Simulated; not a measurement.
# C2CdN2S2, PBE: a self-consistent calculation at fixed positions

Program: an electronic-structure code (development build), plane waves with its own PAW datasets. The cell is a known structure type with other elements put in, then strained and with its atoms displaced. It was generated, and needn't be a real material.

## Input

Lengths are in Å, energies in eV and positions fractional. Keys for the starting density, mixing and convergence are left out.

```yaml
crystal:
  lattice:
    - [0.007763, 3.939696, 0.0199]
    - [5.30315, -1.959401, -0.027813]
    - [0.598846, -0.03041, -6.249207]
  atoms:
    - { symbol: C, position: [0.273573, 0.507986, 0.780469] }
    - { symbol: C, position: [0.73123, 0.508501, 0.215328] }
    - { symbol: Cd, position: [0.994297, 0.993613, 0.001828] }
    - { symbol: "N", position: [0.365785, 0.725543, 0.845171] }
    - { symbol: "N", position: [0.652097, 0.299633, 0.160905] }
    - { symbol: S, position: [0.101631, 0.232707, 0.687242] }
    - { symbol: S, position: [0.88642, 0.754738, 0.320504] }
kpoints:
  mp_grid: { grid: [5, 4, 3], shift: [0.5, 0.5, 0.0] }
magnetization:
  spin_polarized: false
scf:
  occupations: { method: fermi_dirac }
  lower_state_search: "off"
hamiltonian:
  pseudopotentials: { kind: paw }
  xc: pbe
basis:
  ecutwfc: 420
```

## Result

- Free energy: -11325.9066 eV per cell, -1617.9867 eV per atom (its zero depends on the PAW datasets)
- Energy extrapolated to zero smearing: -11325.9066 eV per cell
- Valence electrons: 50
- k-points at the start of the run: 30
- Spin: not polarised

Electrons near each atom are the smooth valence density's integral over a sphere (radii in Å: C 1.06, Cd 1.40, N 1.02, S 1.32). The spheres may overlap, only waves up to 11 Å⁻¹ are summed, and the values aren't ionic charges.

| Atom | Electrons |
|---|---|
| C 1 | 4.53 |
| C 2 | 4.98 |
| Cd 3 | 18.90 |
| N 4 | 5.08 |
| N 5 | 5.23 |
| S 6 | 5.79 |
| S 7 | 6.01 |

Long-wave Fourier components of the smooth valence density, as its integral over the cell times exp(-iG·r), in electrons:

| h k l | d, Å | Re | Im |
|---|---|---|---|
| 0 0 1 | 6.247 | 20.3 | -0.23 |
| 0 1 0 | 5.281 | 9.29 | 1.18 |
| 0 1 1 | 4.245 | 14.1 | 1.37 |
| 0 1 -1 | 3.850 | 12.9 | 0.06 |
| 1 0 0 | 3.697 | 14.8 | 1.08 |
| 1 -1 0 | 3.685 | 15.5 | -0.22 |
| 1 -1 -1 | 3.237 | 23.4 | 0.36 |
| 1 0 1 | 3.217 | 22.3 | 0.20 |
| 1 0 -1 | 3.147 | -2.66 | 0.76 |
| 0 0 2 | 3.123 | 2.93 | -0.15 |
| 1 -1 1 | 3.115 | -2.63 | -0.35 |
| 0 1 2 | 2.813 | 7.90 | 0.76 |
| 0 2 0 | 2.640 | 6.43 | 1.11 |
| 1 1 0 | 2.632 | 15.6 | -0.04 |

This state isn't known to be the ground state.
